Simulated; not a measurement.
# Ca2Pd6O8, r2SCAN: a self-consistent calculation at fixed positions

Program: an electronic-structure code (development build), plane waves with its own PAW datasets. The cell is disordered. It was generated, and needn't be a real material.

## Input

Lengths are in Å, energies in eV and positions fractional. Keys for the starting density, mixing and convergence are left out.

```yaml
crystal:
  lattice:
    - [5.736767, 1.005305, 1.247385]
    - [1.060728, 5.799695, -1.078968]
    - [0.191602, 0.180046, 6.083558]
  atoms:
    - { symbol: Ca, position: [0.147421, 0.201296, 0.071958] }
    - { symbol: Ca, position: [0.684859, 0.237178, 0.882615] }
    - { symbol: Pd, position: [0.004402, 0.513408, 0.665446] }
    - { symbol: Pd, position: [0.637712, 0.796804, 0.562687] }
    - { symbol: Pd, position: [0.73826, 0.074335, 0.289778] }
    - { symbol: Pd, position: [0.515083, 0.746301, 0.988915] }
    - { symbol: Pd, position: [0.204634, 0.622311, 0.283957] }
    - { symbol: Pd, position: [0.127055, 0.05501, 0.501054] }
    - { symbol: O, position: [0.98824, 0.596759, 0.025376] }
    - { symbol: O, position: [0.841443, 0.84054, 0.932405] }
    - { symbol: O, position: [0.322345, 0.22555, 0.683048] }
    - { symbol: O, position: [0.576019, 0.592326, 0.276622] }
    - { symbol: O, position: [0.326524, 0.491876, 0.817596] }
    - { symbol: O, position: [0.514258, 0.412365, 0.534046] }
    - { symbol: O, position: [0.324503, 0.28339, 0.378148] }
    - { symbol: O, position: [0.092867, 0.825906, 0.018921] }
kpoints:
  mp_grid: { grid: [4, 3, 3], shift: [0.0, 0.0, 0.5] }
magnetization:
  spin_polarized: false
scf:
  occupations: { method: fermi_dirac }
  lower_state_search: "off"
hamiltonian:
  pseudopotentials: { kind: paw }
  xc: r2scan
basis:
  ecutwfc: 500
```

## Result

- Free energy: -50077.9951 eV per cell, -3129.8747 eV per atom (its zero depends on the PAW datasets)
- Energy extrapolated to zero smearing: -50077.7887 eV per cell
- Valence electrons: 176
- k-points at the start of the run: 19
- Spin: not polarised

Electrons near each atom are the smooth valence density's integral over a sphere (radii in Å: Ca 1.40, Pd 1.40, O 0.95). The spheres may overlap, only waves up to 11 Å⁻¹ are summed, and the values aren't ionic charges.

| Atom | Electrons |
|---|---|
| Ca 1 | 8.68 |
| Ca 2 | 8.57 |
| Pd 3 | 17.50 |
| Pd 4 | 17.20 |
| Pd 5 | 17.31 |
| Pd 6 | 17.40 |
| Pd 7 | 17.42 |
| Pd 8 | 17.37 |
| O 9 | 5.57 |
| O 10 | 5.62 |
| O 11 | 5.60 |
| O 12 | 5.51 |
| O 13 | 5.52 |
| O 14 | 5.43 |
| O 15 | 5.60 |
| O 16 | 5.58 |

Long-wave Fourier components of the smooth valence density, as its integral over the cell times exp(-iG·r), in electrons:

| h k l | d, Å | Re | Im |
|---|---|---|---|
| 0 0 1 | 5.738 | -11.1 | -5.29 |
| 0 1 0 | 5.564 | -4.87 | 16.5 |
| 1 0 0 | 5.419 | 0.93 | -6.23 |
| 1 1 0 | 4.799 | -10.3 | 8.87 |
| 1 0 1 | 4.722 | -8.37 | 6.62 |
| 0 1 -1 | 4.568 | -7.10 | 25.3 |
| 1 1 1 | 3.808 | 21.1 | -22.5 |
| 0 1 1 | 3.594 | -2.83 | 1.64 |
| 1 1 -1 | 3.567 | -3.02 | 24.5 |
| 1 0 -1 | 3.450 | 2.08 | 2.53 |
| 1 -1 1 | 3.423 | -0.41 | 7.53 |
| 1 -1 0 | 3.347 | 9.22 | 24.3 |
| 1 0 2 | 2.931 | -6.60 | -11.5 |
| 1 2 0 | 2.919 | 18.2 | -19.7 |

This state isn't known to be the ground state.
